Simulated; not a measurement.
# Ce2Cr2Sn6, PBE: a self-consistent calculation at fixed positions

Program: an electronic-structure code (development build), plane waves with its own PAW datasets. The cell is a known structure type with other elements put in, at an estimated volume. It was generated, and needn't be a real material.

## Input

Lengths are in Å, energies in eV and positions fractional. Keys for the starting density, mixing and convergence are left out.

```yaml
crystal:
  lattice:
    - [6.58582122, 0.0, 0.0]
    - [-3.29291061, 5.70349247, 0.0]
    - [0.0, 0.0, 6.12770442]
  atoms:
    - { symbol: Ce, position: [0.3333, 0.6667, 0.75] }
    - { symbol: Ce, position: [0.6666, 0.3333, 0.25] }
    - { symbol: Cr, position: [0.0, 0.0, 0.0] }
    - { symbol: Cr, position: [0.0, 0.0, 0.5] }
    - { symbol: Sn, position: [0.19308, 0.3862, 0.25] }
    - { symbol: Sn, position: [0.80688, 0.19308, 0.75] }
    - { symbol: Sn, position: [0.6138, 0.80688, 0.25] }
    - { symbol: Sn, position: [0.80692, 0.6138, 0.75] }
    - { symbol: Sn, position: [0.19312, 0.80692, 0.25] }
    - { symbol: Sn, position: [0.3862, 0.19312, 0.75] }
kpoints:
  mp_grid: { grid: [3, 3, 3], shift: [0.0, 0.0, 0.5] }
magnetization:
  spin_polarized: true
scf:
  occupations: { method: fermi_dirac }
hamiltonian:
  pseudopotentials: { kind: paw }
  xc: pbe
basis:
  ecutwfc: 420
```

## Result

- Free energy: -56053.5576 eV per cell, -5605.3558 eV per atom (its zero depends on the PAW datasets)
- Energy extrapolated to zero smearing: -56053.2932 eV per cell
- Valence electrons: 136
- k-points at the start of the run: 10
- Spin: collinear
- Total spin moment of the cell: about 2.0 μB

Electrons near each atom are the smooth valence density's integral over a sphere (radii in Å: Ce 1.40, Cr 1.40, Sn 1.40). The spheres may overlap, only waves up to 11 Å⁻¹ are summed, and the values aren't ionic charges. The spin moments are the program's own, from other spheres that don't overlap.

| Atom | Electrons | Spin moment, μB |
|---|---|---|
| Ce 1 | 9.35 | -1.00 |
| Ce 2 | 9.35 | -0.99 |
| Cr 3 | 13.36 | 2.19 |
| Cr 4 | 13.36 | 2.19 |
| Sn 5 | 12.46 | -0.04 |
| Sn 6 | 12.46 | -0.04 |
| Sn 7 | 12.46 | -0.04 |
| Sn 8 | 12.46 | -0.04 |
| Sn 9 | 12.46 | -0.04 |
| Sn 10 | 12.46 | -0.04 |

Long-wave Fourier components of the smooth valence density, as its integral over the cell times exp(-iG·r), in electrons:

| h k l | d, Å | Re | Im |
|---|---|---|---|
| 0 1 0 | 5.704 | 14.6 | 0.00 |
| 1 0 0 | 5.704 | 14.6 | 0.00 |
| 1 -1 0 | 5.704 | 14.6 | 0.00 |
| 0 1 1 | 4.175 | 12.9 | 0.00 |
| 0 1 -1 | 4.175 | -12.9 | 0.00 |
| 1 0 1 | 4.175 | -12.9 | 0.00 |
| 1 0 -1 | 4.175 | 12.9 | 0.00 |
| 1 -1 1 | 4.175 | 12.9 | 0.00 |
| 1 -1 -1 | 4.175 | -12.9 | 0.00 |
| 1 1 0 | 3.293 | 17.1 | 0.00 |
| 1 -2 0 | 3.293 | 17.1 | 0.00 |
| 2 -1 0 | 3.293 | 17.1 | 0.01 |
| 0 0 2 | 3.064 | -40.1 | 0.00 |
| 0 2 0 | 2.852 | -7.31 | 0.00 |

This state isn't known to be the ground state. An open f shell has many self-consistent states, and a run often ends in a higher one.
